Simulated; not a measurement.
# Mn2Sb2S3Br2, a composed functional: a self-consistent calculation at fixed positions

Program: an electronic-structure code (development build), plane waves with its own PAW datasets. The cell is a crystal's, with a point defect. It was generated, and needn't be a real material.

## Input

Lengths are in Å, energies in eV and positions fractional. Keys for the starting density, mixing and convergence are left out.

```yaml
crystal:
  lattice:
    - [0.045766, 3.931298, 0.047393]
    - [6.456168, -1.890367, -0.075256]
    - [0.249102, -0.115956, -9.746363]
  atoms:
    - { symbol: Mn, position: [0.967623, 0.012223, 0.492316] }
    - { symbol: Sb, position: [0.284086, 0.575081, 0.793133] }
    - { symbol: Sb, position: [0.710612, 0.425461, 0.187953] }
    - { symbol: S, position: [0.951688, 0.84839, 0.759672] }
    - { symbol: Br, position: [0.371089, 0.733972, 0.434481] }
    - { symbol: Br, position: [0.660233, 0.26857, 0.570122] }
    - { symbol: S, position: [0.345726, 0.703353, 0.054188] }
    - { symbol: S, position: [0.646378, 0.276565, 0.946067] }
    - { symbol: Mn, position: [0.001692, 0.997179, 0.993093] }
kpoints:
  mp_grid: { grid: [5, 3, 2], shift: [0.0, 0.5, 0.5] }
magnetization:
  spin_polarized: false
scf:
  occupations: { method: fermi_dirac }
  lower_state_search: "off"
hamiltonian:
  pseudopotentials: { kind: paw }
  xc: { exchange: r2scan, correlation: pbesol }
total_charge: -1
basis:
  ecutwfc: 500
```

## Result

- Free energy: -29147.4633 eV per cell, -3238.6070 eV per atom (its zero depends on the PAW datasets)
- Energy extrapolated to zero smearing: -29147.3111 eV per cell
- Valence electrons: 93
- k-points at the start of the run: 15
- Spin: not polarised

Electrons near each atom are the smooth valence density's integral over a sphere (radii in Å: Mn 1.40, Sb 1.40, S 1.32, Br 1.40). The spheres may overlap, only waves up to 11 Å⁻¹ are summed, and the values aren't ionic charges.

| Atom | Electrons |
|---|---|
| Mn 1 | 13.95 |
| Sb 2 | 12.83 |
| Sb 3 | 12.84 |
| S 4 | 5.33 |
| Br 5 | 6.13 |
| Br 6 | 6.16 |
| S 7 | 5.25 |
| S 8 | 5.29 |
| Mn 9 | 13.94 |

Long-wave Fourier components of the smooth valence density, as its integral over the cell times exp(-iG·r), in electrons:

| h k l | d, Å | Re | Im |
|---|---|---|---|
| 0 0 1 | 9.742 | 8.16 | 6.15 |
| 0 1 0 | 6.474 | 3.46 | 3.14 |
| 0 1 1 | 5.478 | -14.7 | 3.17 |
| 0 1 -1 | 5.310 | -0.89 | -1.87 |
| 0 0 2 | 4.871 | 16.1 | 0.44 |
| 0 1 2 | 3.957 | 26.5 | 0.39 |
| 0 1 -2 | 3.830 | 41.7 | -8.66 |
| 1 0 0 | 3.786 | 12.6 | 3.64 |
| 1 -1 0 | 3.736 | 10.4 | 1.33 |
| 1 0 -1 | 3.545 | -13.6 | -5.36 |
| 1 -1 -1 | 3.527 | 12.1 | -6.96 |
| 1 0 1 | 3.512 | 12.5 | 1.75 |
| 1 -1 1 | 3.450 | -12.2 | -3.07 |
| 0 0 3 | 3.247 | -14.7 | -5.52 |

This state isn't known to be the ground state.
